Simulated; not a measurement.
# RbScS2, PBE: a self-consistent calculation at fixed positions

Program: an electronic-structure code (development build), plane waves with its own PAW datasets. The cell is a slab in vacuum. It was generated, and needn't be a real material.

## Input

Lengths are in Å, energies in eV and positions fractional. Keys for the starting density, mixing and convergence are left out.

```yaml
crystal:
  lattice:
    - [3.927345, 0.0, 0.0]
    - [2.037062, 3.453728, 0.0]
    - [0.0, 0.0, 18.871123]
  atoms:
    - { symbol: Rb, position: [0.864056, 0.977268, 0.068431] }
    - { symbol: Sc, position: [0.283192, 0.337533, 0.288862] }
    - { symbol: S, position: [0.023059, 0.041936, 0.355159] }
    - { symbol: S, position: [0.652596, 0.608332, 0.184929] }
kpoints:
  mp_grid: { grid: [5, 5, 1], shift: [0.0, 0.5, 0.0] }
magnetization:
  spin_polarized: false
scf:
  occupations: { method: fermi_dirac }
  lower_state_search: "off"
hamiltonian:
  pseudopotentials: { kind: paw }
  xc: pbe
basis:
  ecutwfc: 420
```

## Result

- Free energy: -7211.8772 eV per cell, -1802.9693 eV per atom (its zero depends on the PAW datasets)
- Energy extrapolated to zero smearing: -7211.8609 eV per cell
- Valence electrons: 32
- k-points at the start of the run: 13
- Spin: not polarised

Electrons near each atom are the smooth valence density's integral over a sphere (radii in Å: Rb 1.40, Sc 1.40, S 1.32). The spheres may overlap, only waves up to 11 Å⁻¹ are summed, and the values aren't ionic charges.

| Atom | Electrons |
|---|---|
| Rb 1 | 7.49 |
| Sc 2 | 9.40 |
| S 3 | 5.34 |
| S 4 | 5.22 |

Long-wave Fourier components of the smooth valence density, as its integral over the cell times exp(-iG·r), in electrons:

| h k l | d, Å | Re | Im |
|---|---|---|---|
| 0 0 1 | 18.871 | 3.96 | -24.3 |
| 0 0 2 | 9.436 | -8.97 | -0.16 |
| 0 0 3 | 6.290 | 7.79 | -0.42 |
| 0 0 4 | 4.718 | -0.55 | -10.7 |
| 0 0 5 | 3.774 | -6.04 | -1.62 |
| 0 1 0 | 3.454 | 1.85 | -4.00 |
| 1 1 0 | 3.445 | 0.46 | 4.17 |
| 0 1 1 | 3.397 | -1.91 | 4.71 |
| 0 1 -1 | 3.397 | 6.50 | 2.05 |
| 1 1 1 | 3.389 | 3.90 | 3.62 |
| 1 1 -1 | 3.389 | -0.49 | 0.48 |
| 1 0 0 | 3.383 | 3.11 | -0.88 |
| 1 0 1 | 3.330 | -2.40 | 5.41 |
| 1 0 -1 | 3.330 | 3.51 | 6.94 |

This state isn't known to be the ground state.
